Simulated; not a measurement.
# Ho2Ga6, BLYP: a self-consistent calculation at fixed positions

Program: an electronic-structure code (development build), plane waves with its own PAW datasets. The cell is strained, with displaced atoms. It was generated, and needn't be a real material.

## Input

Lengths are in Å, energies in eV and positions fractional. Keys for the starting density, mixing and convergence are left out.

```yaml
crystal:
  lattice:
    - [4.163368, 0.15261, -4.354647]
    - [0.100776, 4.198985, -0.051834]
    - [4.15547, 0.048942, 4.346749]
  atoms:
    - { symbol: Ho, position: [0.953053, 0.995568, 0.962506] }
    - { symbol: Ho, position: [0.523109, 0.932306, 0.528801] }
    - { symbol: Ga, position: [0.247615, 0.475784, 0.794718] }
    - { symbol: Ga, position: [0.688009, 0.538492, 0.250423] }
    - { symbol: Ga, position: [0.978562, 0.935144, 0.560706] }
    - { symbol: Ga, position: [0.521248, 0.905109, 0.015443] }
    - { symbol: Ga, position: [0.252972, 0.487165, 0.28973] }
    - { symbol: Ga, position: [0.710391, 0.494542, 0.736124] }
kpoints:
  mp_grid: { grid: [3, 4, 3], shift: [0.0, 0.5, 0.0] }
magnetization:
  spin_polarized: false
scf:
  occupations: { method: fermi_dirac, width: 0.0145 }
  lower_state_search: "off"
hamiltonian:
  pseudopotentials: { kind: paw }
  xc: blyp
basis:
  ecutwfc: 420
```

## Result

- Free energy: -45434.6822 eV per cell, -5679.3353 eV per atom (its zero depends on the PAW datasets)
- Energy extrapolated to zero smearing: -45434.6612 eV per cell
- Valence electrons: 120
- k-points at the start of the run: 18
- Spin: not polarised

Electrons near each atom are the smooth valence density's integral over a sphere (radii in Å: Ho 1.40, Ga 1.40). The spheres may overlap, only waves up to 11 Å⁻¹ are summed, and the values aren't ionic charges.

| Atom | Electrons |
|---|---|
| Ho 1 | 19.22 |
| Ho 2 | 19.34 |
| Ga 3 | 12.02 |
| Ga 4 | 12.28 |
| Ga 5 | 12.16 |
| Ga 6 | 12.29 |
| Ga 7 | 11.93 |
| Ga 8 | 12.35 |

Long-wave Fourier components of the smooth valence density, as its integral over the cell times exp(-iG·r), in electrons:

| h k l | d, Å | Re | Im |
|---|---|---|---|
| 1 0 0 | 6.013 | -7.98 | 10.0 |
| 0 0 1 | 6.007 | -0.15 | 10.8 |
| 1 0 -1 | 4.350 | 14.1 | -6.41 |
| 0 1 0 | 4.194 | 7.92 | 17.1 |
| 1 0 1 | 4.156 | 8.84 | 8.56 |
| 1 1 0 | 3.526 | 1.32 | 1.60 |
| 0 1 1 | 3.469 | 2.71 | 4.45 |
| 0 1 -1 | 3.410 | 0.25 | -12.4 |
| 1 -1 0 | 3.360 | 14.0 | 17.7 |
| 1 1 -1 | 3.057 | 12.3 | -4.16 |
| 1 1 1 | 3.026 | 6.87 | 5.30 |
| 2 0 0 | 3.006 | 9.14 | -7.09 |
| 0 0 2 | 3.003 | 6.44 | 1.04 |
| 1 -1 -1 | 2.983 | 7.94 | 3.78 |

This state isn't known to be the ground state.
